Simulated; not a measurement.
# Ge8Pt8Se8, r2SCAN: a self-consistent calculation at fixed positions

Program: an electronic-structure code (development build), plane waves with its own PAW datasets. The cell is disordered. It was generated, and needn't be a real material. It carries a charge of -1 e.

## Input

Lengths are in Å, energies in eV and positions fractional. Keys for the starting density, mixing and convergence are left out.

```yaml
crystal:
  lattice:
    - [7.268473, 0.034429, 0.344122]
    - [-0.856902, 6.572664, -2.288624]
    - [-0.26015, 0.119438, 9.497842]
  atoms:
    - { symbol: Ge, position: [0.249517, 0.808327, 0.48239] }
    - { symbol: Ge, position: [0.284549, 0.907174, 0.772571] }
    - { symbol: Ge, position: [0.750143, 0.29838, 0.518763] }
    - { symbol: Ge, position: [0.757484, 0.168721, 0.230603] }
    - { symbol: Ge, position: [0.017247, 0.535346, 0.926742] }
    - { symbol: Ge, position: [0.051141, 0.13178, 0.946086] }
    - { symbol: Ge, position: [0.895004, 0.6373, 0.470815] }
    - { symbol: Ge, position: [0.443578, 0.048825, 0.339936] }
    - { symbol: Pt, position: [0.657173, 0.480333, 0.802597] }
    - { symbol: Pt, position: [0.388128, 0.362467, 0.990579] }
    - { symbol: Pt, position: [0.004029, 0.027456, 0.408497] }
    - { symbol: Pt, position: [0.233385, 0.696173, 0.180352] }
    - { symbol: Pt, position: [0.442851, 0.578008, 0.594608] }
    - { symbol: Pt, position: [0.646262, 0.715595, 0.194688] }
    - { symbol: Pt, position: [0.650438, 0.894579, 0.96022] }
    - { symbol: Pt, position: [0.644075, 0.908278, 0.518998] }
    - { symbol: Se, position: [0.747139, 0.299744, 0.002325] }
    - { symbol: Se, position: [0.96846, 0.891148, 0.107214] }
    - { symbol: Se, position: [0.155572, 0.400151, 0.394248] }
    - { symbol: Se, position: [0.954498, 0.200055, 0.703744] }
    - { symbol: Se, position: [0.496897, 0.40645, 0.297878] }
    - { symbol: Se, position: [0.92383, 0.774673, 0.761994] }
    - { symbol: Se, position: [0.303902, 0.202971, 0.611067] }
    - { symbol: Se, position: [0.317808, 0.010356, 0.06544] }
kpoints:
  mp_grid: { grid: [3, 3, 2], shift: [0.0, 0.0, 0.5] }
magnetization:
  spin_polarized: false
scf:
  occupations: { method: cold, width: 0.1919 }
  lower_state_search: "off"
hamiltonian:
  pseudopotentials: { kind: paw }
  xc: r2scan
total_charge: -1
basis:
  ecutwfc: 500
```

## Result

- Free energy: -178518.4244 eV per cell, -7438.2677 eV per atom (its zero depends on the PAW datasets)
- Energy extrapolated to zero smearing: -178518.4254 eV per cell
- Valence electrons: 385
- k-points at the start of the run: 9
- Spin: not polarised

Electrons near each atom are the smooth valence density's integral over a sphere (radii in Å: Ge 1.40, Pt 1.40, Se 1.40). The spheres may overlap, only waves up to 11 Å⁻¹ are summed, and the values aren't ionic charges.

| Atom | Electrons |
|---|---|
| Ge 1 | 13.03 |
| Ge 2 | 12.81 |
| Ge 3 | 12.95 |
| Ge 4 | 12.99 |
| Ge 5 | 12.83 |
| Ge 6 | 13.04 |
| Ge 7 | 12.85 |
| Ge 8 | 12.98 |
| Pt 9 | 16.89 |
| Pt 10 | 16.85 |
| Pt 11 | 16.92 |
| Pt 12 | 16.89 |
| Pt 13 | 16.90 |
| Pt 14 | 16.80 |
| Pt 15 | 16.92 |
| Pt 16 | 16.86 |
| Se 17 | 15.15 |
| Se 18 | 15.23 |
| Se 19 | 15.05 |
| Se 20 | 15.13 |
| Se 21 | 15.08 |
| Se 22 | 15.12 |
| Se 23 | 15.01 |
| Se 24 | 15.17 |

Long-wave Fourier components of the smooth valence density, as the integral over the cell of the density times exp(-iG·r), in electrons:

| h k l | d, Å | Re | Im |
|---|---|---|---|
| 0 0 1 | 9.028 | -2.24 | -11.2 |
| 1 0 0 | 7.210 | -3.58 | 6.82 |
| 0 1 0 | 6.605 | 18.6 | -0.45 |
| 0 1 -1 | 6.356 | -2.53 | 11.3 |
| 1 0 -1 | 5.697 | 11.9 | -7.65 |
| 1 0 1 | 5.572 | -2.51 | 27.2 |
| 1 -1 0 | 5.230 | 17.6 | -10.2 |
| 1 -1 1 | 5.059 | 13.2 | -3.84 |
| 0 1 1 | 4.681 | 10.7 | -11.4 |
| 1 1 0 | 4.575 | 24.5 | -6.70 |
| 1 1 -1 | 4.522 | -27.5 | 9.68 |
| 0 0 2 | 4.514 | 37.8 | 3.98 |
| 0 1 -2 | 4.423 | -7.01 | -2.78 |
| 1 -1 -1 | 4.132 | -8.61 | -24.9 |

This state isn't known to be the ground state.
